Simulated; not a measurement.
# Se4Os2, PBE: a self-consistent calculation at fixed positions

Program: an electronic-structure code (development build), plane waves with its own PAW datasets. The cell is a known structure type with other elements put in, at an estimated volume. It was generated, and needn't be a real material.

## Input

Lengths are in Å, energies in eV and positions fractional. Keys for the starting density, mixing and convergence are left out.

```yaml
crystal:
  lattice:
    - [3.857566, 0.0, 0.0]
    - [0.0, 3.857566, 0.0]
    - [0.0, 0.0, 7.881828]
  atoms:
    - { symbol: Se, position: [0.0, 0.0, 0.0] }
    - { symbol: Se, position: [0.5, 0.5, 0.0] }
    - { symbol: Se, position: [0.5, 0.0, 0.63] }
    - { symbol: Se, position: [0.0, 0.5, 0.37] }
    - { symbol: Os, position: [0.5, 0.0, 0.27], spin: 2, spin_axis: [0.94083, 0.33852, 0.01553] }
    - { symbol: Os, position: [0.0, 0.5, 0.73], spin: 2, spin_axis: [0.93088, 0.36201, 0.04898] }
kpoints:
  mp_grid: { grid: [5, 5, 3], shift: [0.0, 0.0, 0.0] }
magnetization:
  noncollinear: true
  spin_orbit: false
scf:
  occupations: { method: fermi_dirac }
hamiltonian:
  pseudopotentials: { kind: paw }
  xc: pbe
basis:
  ecutwfc: 420
```

## Result

- Free energy: -44640.0592 eV per cell, -7440.0099 eV per atom (its zero depends on the PAW datasets)
- Energy extrapolated to zero smearing: -44639.9701 eV per cell
- Valence electrons: 96
- k-points at the start of the run: 12
- Spin: spinor wavefunctions, with every site's spin moment under 0.01 μB

Electrons near each atom are the smooth valence density's integral over a sphere (radii in Å: Se 1.40, Os 1.40). The spheres may overlap, only waves up to 11 Å⁻¹ are summed, and the values aren't ionic charges.

| Atom | Electrons |
|---|---|
| Se 1 | 14.96 |
| Se 2 | 14.96 |
| Se 3 | 14.82 |
| Se 4 | 14.82 |
| Os 5 | 14.45 |
| Os 6 | 14.45 |

Long-wave Fourier components of the smooth valence density, as its integral over the cell times exp(-iG·r), in electrons:

| h k l | d, Å | Re | Im |
|---|---|---|---|
| 0 0 1 | 7.882 | 5.69 | 0.00 |
| 0 0 2 | 3.941 | 1.42 | 0.00 |
| 0 1 1 | 3.465 | 0.00 | -3.37 |
| 0 1 -1 | 3.465 | 0.00 | 3.37 |
| 1 0 1 | 3.465 | 0.00 | 3.37 |
| 1 0 -1 | 3.465 | 0.00 | -3.37 |
| 0 1 2 | 2.757 | 0.00 | -16.3 |
| 0 1 -2 | 2.757 | 0.00 | 16.3 |
| 1 0 2 | 2.757 | 0.00 | 16.3 |
| 1 0 -2 | 2.757 | 0.00 | -16.3 |
| 1 1 0 | 2.728 | -16.2 | 0.00 |
| 1 -1 0 | 2.728 | -16.2 | 0.00 |
| 0 0 3 | 2.627 | 40.6 | 0.00 |
| 1 1 1 | 2.578 | 34.7 | 0.00 |

This state isn't known to be the ground state.
